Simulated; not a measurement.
# F6PdZn, r2SCAN with spin-orbit coupling: a self-consistent calculation at fixed positions

Program: an electronic-structure code (development build), plane waves with its own PAW datasets. The cell is strained, with displaced atoms. It was generated, and needn't be a real material.

## Input

Lengths are in Å, energies in eV and positions fractional. Keys for the starting density, mixing and convergence are left out.

```yaml
crystal:
  lattice:
    - [2.541404, 4.41471, 0.114109]
    - [-2.518689, 4.401595, 0.123566]
    - [-0.01629, -2.812265, 4.587767]
  atoms:
    - { symbol: F, position: [0.254169, 0.621771, 0.758569] }
    - { symbol: F, position: [0.945242, 0.251451, 0.787078] }
    - { symbol: F, position: [0.618645, 0.861713, 0.742936] }
    - { symbol: F, position: [0.73885, 0.349575, 0.166937] }
    - { symbol: F, position: [0.082509, 0.749221, 0.225827] }
    - { symbol: F, position: [0.351621, 0.047518, 0.213068] }
    - { symbol: Pd, position: [0.000945, 0.936007, 0.941912], spin: 1, spin_axis: [-0.00303, -0.52261, 0.85256] }
    - { symbol: Zn, position: [0.496373, 0.490903, 0.513042] }
kpoints:
  mp_grid: { grid: [4, 4, 4], shift: [0.5, 0.5, 0.5] }
magnetization:
  noncollinear: true
  spin_orbit: true
scf:
  occupations: { method: fermi_dirac, width: 0.0301 }
hamiltonian:
  pseudopotentials: { kind: paw_fr }
  xc: r2scan
basis:
  ecutwfc: 500
```

## Result

- Free energy: -15155.7172 eV per cell, -1894.4646 eV per atom (its zero depends on the PAW datasets)
- Energy extrapolated to zero smearing: -15155.7172 eV per cell
- Valence electrons: 72
- k-points at the start of the run: 64
- Spin: spinor wavefunctions, with every site's spin moment under 0.01 μB

Electrons near each atom are the smooth valence density's integral over a sphere (radii in Å: F 0.96, Pd 1.40, Zn 1.40). The spheres may overlap, only waves up to 11 Å⁻¹ are summed, and the values aren't ionic charges.

| Atom | Electrons |
|---|---|
| F 1 | 6.94 |
| F 2 | 6.69 |
| F 3 | 6.74 |
| F 4 | 6.66 |
| F 5 | 6.70 |
| F 6 | 6.68 |
| Pd 7 | 18.45 |
| Zn 8 | 11.16 |

Long-wave Fourier components of the smooth valence density, as its integral over the cell times exp(-iG·r), in electrons:

| h k l | d, Å | Re | Im |
|---|---|---|---|
| 0 0 1 | 4.662 | 10.8 | 6.71 |
| 1 0 0 | 4.224 | 6.61 | -2.02 |
| 0 1 0 | 4.214 | 4.89 | 6.97 |
| 1 1 -1 | 4.136 | 6.16 | -1.31 |
| 1 1 0 | 3.820 | 24.7 | 1.98 |
| 1 0 -1 | 3.684 | 24.7 | -1.90 |
| 0 1 -1 | 3.661 | 23.7 | 1.40 |
| 0 1 1 | 2.773 | 12.3 | 1.67 |
| 1 0 1 | 2.769 | 16.8 | 4.13 |
| 1 1 -2 | 2.669 | 16.9 | 0.72 |
| 2 1 -1 | 2.545 | -1.36 | 0.14 |
| 1 2 -1 | 2.533 | 6.29 | 4.13 |
| 1 -1 0 | 2.530 | 3.98 | -2.98 |
| 1 1 1 | 2.421 | 2.28 | 2.57 |

This state isn't known to be the ground state.
